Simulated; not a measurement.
# Co4B4Ce2, PBE +U: a self-consistent calculation at fixed positions

Program: an electronic-structure code (development build), plane waves with its own PAW datasets. The cell is a known structure type with other elements put in, at an estimated volume. It was generated, and needn't be a real material.

## Input

Lengths are in Å, energies in eV and positions fractional. Keys for the starting density, mixing and convergence are left out.

```yaml
crystal:
  lattice:
    - [0.0, 3.7050339, 0.0]
    - [7.41006779, 0.0, 0.0]
    - [1.85251695, 1.85251695, -4.82519247]
  atoms:
    - { symbol: Co, position: [0.75, 0.125, 0.5], spin: 0.0 }
    - { symbol: Co, position: [0.75, 0.625, 0.5], spin: 0.0 }
    - { symbol: Co, position: [0.25, 0.375, 0.5], spin: 0.0 }
    - { symbol: Co, position: [0.25, 0.875, 0.5], spin: 0.0 }
    - { symbol: B, position: [0.375, 0.1875, 0.25] }
    - { symbol: B, position: [0.375, 0.6875, 0.25] }
    - { symbol: B, position: [0.625, 0.3125, 0.75] }
    - { symbol: B, position: [0.625, 0.8125, 0.75] }
    - { symbol: Ce, position: [0.0, 0.0, 0.0], spin: 0.7 }
    - { symbol: Ce, position: [0.0, 0.5, 0.0], spin: 0.7 }
kpoints:
  mp_grid: { grid: [5, 3, 4], shift: [0.5, 0.0, 0.5] }
magnetization:
  spin_polarized: true
scf:
  occupations: { method: fermi_dirac }
  lower_state_search: "off"
hamiltonian:
  pseudopotentials: { kind: paw }
  xc: pbe
  hubbard: { projectors: atomic, sites: [{ species: Ce, l: f, u_eff: 5.49 }] }
basis:
  ecutwfc: 420
```

## Result

- Free energy: -34279.8619 eV per cell, -3427.9862 eV per atom (its zero depends on the PAW datasets)
- Valence electrons: 104
- Spin: collinear
- Total spin moment of the cell: about 2.0 μB

Electrons near each atom are the smooth valence density's integral over a sphere (radii in Å: Co 1.39, B 1.15, Ce 1.40). The spheres may overlap, only waves up to 11 Å⁻¹ are summed, and the values aren't ionic charges. The spin moments are the program's own, from other spheres that don't overlap.

| Atom | Electrons | Spin moment, μB |
|---|---|---|
| Co 1 | 17.00 | -0.04 |
| Co 2 | 17.00 | -0.04 |
| Co 3 | 17.00 | -0.04 |
| Co 4 | 17.00 | -0.04 |
| B 5 | 2.66 | 0.00 |
| B 6 | 2.66 | 0.00 |
| B 7 | 2.66 | 0.00 |
| B 8 | 2.66 | 0.00 |
| Ce 9 | 9.44 | 0.96 |
| Ce 10 | 9.44 | 0.96 |

Long-wave Fourier components of the smooth valence density, as its integral over the cell times exp(-iG·r), in electrons:

| h k l | d, Å | Re | Im |
|---|---|---|---|
| 0 0 1 | 4.825 | -44.0 | 0.00 |
| 1 0 0 | 3.459 | 6.70 | 0.00 |
| 1 0 1 | 3.459 | 6.70 | 0.00 |
| 0 2 1 | 3.459 | 6.70 | 0.00 |
| 0 2 0 | 3.459 | 6.70 | 0.00 |
| 1 2 1 | 2.620 | -35.4 | 0.00 |
| 1 -2 0 | 2.620 | -35.4 | 0.00 |
| 1 0 2 | 2.429 | 8.39 | 0.00 |
| 1 0 -1 | 2.429 | 8.39 | 0.00 |
| 0 2 2 | 2.429 | 8.39 | 0.00 |
| 0 2 -1 | 2.429 | 8.39 | 0.00 |
| 0 0 2 | 2.413 | 46.1 | 0.00 |
| 1 2 2 | 2.302 | 47.7 | 0.00 |
| 1 -2 -1 | 2.302 | 47.7 | 0.00 |

This state isn't known to be the ground state. An open f shell has many self-consistent states, and a run often ends in a higher one.
